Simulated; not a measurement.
# Y4Mo2Si4P2, LDA: a self-consistent calculation at fixed positions

Program: an electronic-structure code (development build), plane waves with its own PAW datasets. The cell is a known structure type with other elements put in, at an estimated volume. It was generated, and needn't be a real material.

## Input

Lengths are in Å, energies in eV and positions fractional. Keys for the starting density, mixing and convergence are left out.

```yaml
crystal:
  lattice:
    - [7.11865578, 0.0, 0.0]
    - [0.0, 7.11865578, 0.0]
    - [0.0, 0.0, 4.29648364]
  atoms:
    - { symbol: "Y", position: [0.17653, 0.67653, 0.5] }
    - { symbol: "Y", position: [0.32347, 0.17653, 0.5] }
    - { symbol: "Y", position: [0.82347, 0.32347, 0.5] }
    - { symbol: "Y", position: [0.67653, 0.82347, 0.5] }
    - { symbol: Mo, position: [0.0, 0.0, 0.0] }
    - { symbol: Mo, position: [0.5, 0.5, 0.0] }
    - { symbol: Si, position: [0.62546, 0.12546, 0.0] }
    - { symbol: Si, position: [0.87454, 0.62546, 0.0] }
    - { symbol: Si, position: [0.37454, 0.87454, 0.0] }
    - { symbol: Si, position: [0.12546, 0.37454, 0.0] }
    - { symbol: P, position: [0.0, 0.0, 0.5] }
    - { symbol: P, position: [0.5, 0.5, 0.5] }
kpoints:
  mp_grid: { grid: [3, 3, 4], shift: [0.5, 0.5, 0.5] }
magnetization:
  spin_polarized: false
scf:
  occupations: { method: fermi_dirac }
  lower_state_search: "off"
hamiltonian:
  pseudopotentials: { kind: paw }
  xc: lda
basis:
  ecutwfc: 420
```

## Result

- Free energy: -28564.4682 eV per cell, -2380.3724 eV per atom (its zero depends on the PAW datasets)
- Energy extrapolated to zero smearing: -28564.4423 eV per cell
- Valence electrons: 98
- k-points at the start of the run: 6
- Spin: not polarised

Electrons near each atom are the smooth valence density's integral over a sphere (radii in Å: Y 1.40, Mo 1.40, Si 1.40, P 1.39). The spheres may overlap, only waves up to 11 Å⁻¹ are summed, and the values aren't ionic charges.

| Atom | Electrons |
|---|---|
| Y 1 | 9.09 |
| Y 2 | 9.09 |
| Y 3 | 9.09 |
| Y 4 | 9.09 |
| Mo 5 | 13.09 |
| Mo 6 | 13.09 |
| Si 7 | 3.33 |
| Si 8 | 3.33 |
| Si 9 | 3.33 |
| Si 10 | 3.33 |
| P 11 | 5.64 |
| P 12 | 5.64 |

Long-wave Fourier components of the smooth valence density, as its integral over the cell times exp(-iG·r), in electrons:

| h k l | d, Å | Re | Im |
|---|---|---|---|
| 1 1 0 | 5.034 | 17.8 | 0.00 |
| 1 -1 0 | 5.034 | 17.8 | 0.00 |
| 0 0 1 | 4.296 | -6.29 | 0.00 |
| 0 2 0 | 3.559 | 7.83 | 0.00 |
| 2 0 0 | 3.559 | 7.83 | 0.00 |
| 1 1 1 | 3.268 | 14.4 | 0.00 |
| 1 1 -1 | 3.268 | 14.4 | 0.00 |
| 1 -1 1 | 3.268 | 14.4 | 0.00 |
| 1 -1 -1 | 3.268 | 14.4 | 0.00 |
| 1 2 0 | 3.184 | -12.5 | 0.00 |
| 1 -2 0 | 3.184 | 12.5 | 0.00 |
| 2 1 0 | 3.184 | 12.5 | 0.00 |
| 2 -1 0 | 3.184 | -12.5 | 0.00 |
| 0 2 1 | 2.741 | 22.3 | 0.00 |

This state isn't known to be the ground state.
